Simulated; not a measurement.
# Sr3Yb4O9, LDA: a self-consistent calculation at fixed positions

Program: an electronic-structure code (development build), plane waves with its own PAW datasets. The cell is a known structure type with other elements put in, then strained and with its atoms displaced. It was generated, and needn't be a real material.

## Input

Lengths are in Å, energies in eV and positions fractional. Keys for the starting density, mixing and convergence are left out.

```yaml
crystal:
  lattice:
    - [5.926236, -0.06647, 0.047941]
    - [-3.020683, 5.37065, -0.001887]
    - [0.104126, -3.523301, 8.204077]
  atoms:
    - { symbol: Sr, position: [0.00515, 0.002946, 0.991501] }
    - { symbol: Sr, position: [0.153489, 0.336038, 0.510378] }
    - { symbol: Sr, position: [0.583035, 0.165028, 0.750098] }
    - { symbol: Yb, position: [0.427296, 0.865704, 0.318148] }
    - { symbol: Yb, position: [0.87174, 0.746773, 0.628115] }
    - { symbol: Yb, position: [0.742323, 0.486088, 0.22816] }
    - { symbol: Yb, position: [0.317498, 0.633788, 0.947815] }
    - { symbol: O, position: [0.17871, 0.214795, 0.780707] }
    - { symbol: O, position: [0.56362, 0.755611, 0.787803] }
    - { symbol: O, position: [0.032409, 0.60889, 0.783362] }
    - { symbol: O, position: [0.115703, 0.727239, 0.448377] }
    - { symbol: O, position: [0.719435, 0.832542, 0.448479] }
    - { symbol: O, position: [0.621318, 0.323466, 0.446829] }
    - { symbol: O, position: [0.071922, 0.502108, 0.127252] }
    - { symbol: O, position: [0.62114, 0.703841, 0.116739] }
    - { symbol: O, position: [0.410234, 0.039359, 0.128138] }
kpoints:
  mp_grid: { grid: [4, 4, 3], shift: [0.5, 0.5, 0.0] }
magnetization:
  spin_polarized: false
scf:
  occupations: { method: fermi_dirac }
  lower_state_search: "off"
hamiltonian:
  pseudopotentials: { kind: paw }
  xc: lda
basis:
  ecutwfc: 420
```

## Result

- Free energy: -69595.7305 eV per cell, -4349.7332 eV per atom (its zero depends on the PAW datasets)
- Energy extrapolated to zero smearing: -69595.2505 eV per cell
- Valence electrons: 180
- k-points at the start of the run: 24
- Spin: not polarised

Electrons near each atom are the smooth valence density's integral over a sphere (radii in Å: Sr 1.40, Yb 1.40, O 0.95). The spheres may overlap, only waves up to 11 Å⁻¹ are summed, and the values aren't ionic charges.

| Atom | Electrons |
|---|---|
| Sr 1 | 8.11 |
| Sr 2 | 7.97 |
| Sr 3 | 8.00 |
| Yb 4 | 22.30 |
| Yb 5 | 22.34 |
| Yb 6 | 22.18 |
| Yb 7 | 22.51 |
| O 8 | 5.61 |
| O 9 | 5.64 |
| O 10 | 5.62 |
| O 11 | 5.66 |
| O 12 | 5.62 |
| O 13 | 5.60 |
| O 14 | 5.67 |
| O 15 | 5.63 |
| O 16 | 5.61 |

Long-wave Fourier components of the smooth valence density, as its integral over the cell times exp(-iG·r), in electrons:

| h k l | d, Å | Re | Im |
|---|---|---|---|
| 0 0 1 | 8.218 | -0.94 | -10.3 |
| 0 1 -1 | 5.206 | -11.5 | -6.78 |
| 1 -1 0 | 5.105 | -12.9 | -5.86 |
| 1 0 0 | 5.043 | -10.4 | 5.02 |
| 0 1 0 | 4.913 | -18.7 | 49.6 |
| 1 -1 1 | 4.832 | -16.8 | 47.8 |
| 1 0 -1 | 4.707 | -17.1 | -47.2 |
| 0 0 2 | 4.109 | -11.9 | 1.99 |
| 0 1 -2 | 4.017 | 4.32 | -4.17 |
| 1 0 1 | 3.980 | 0.15 | 2.40 |
| 1 -1 -1 | 3.968 | 4.02 | -3.96 |
| 0 1 1 | 3.637 | -12.1 | 2.65 |
| 1 -1 2 | 3.606 | -14.2 | 2.02 |
| 1 0 -2 | 3.524 | -14.5 | 0.07 |

This state isn't known to be the ground state.
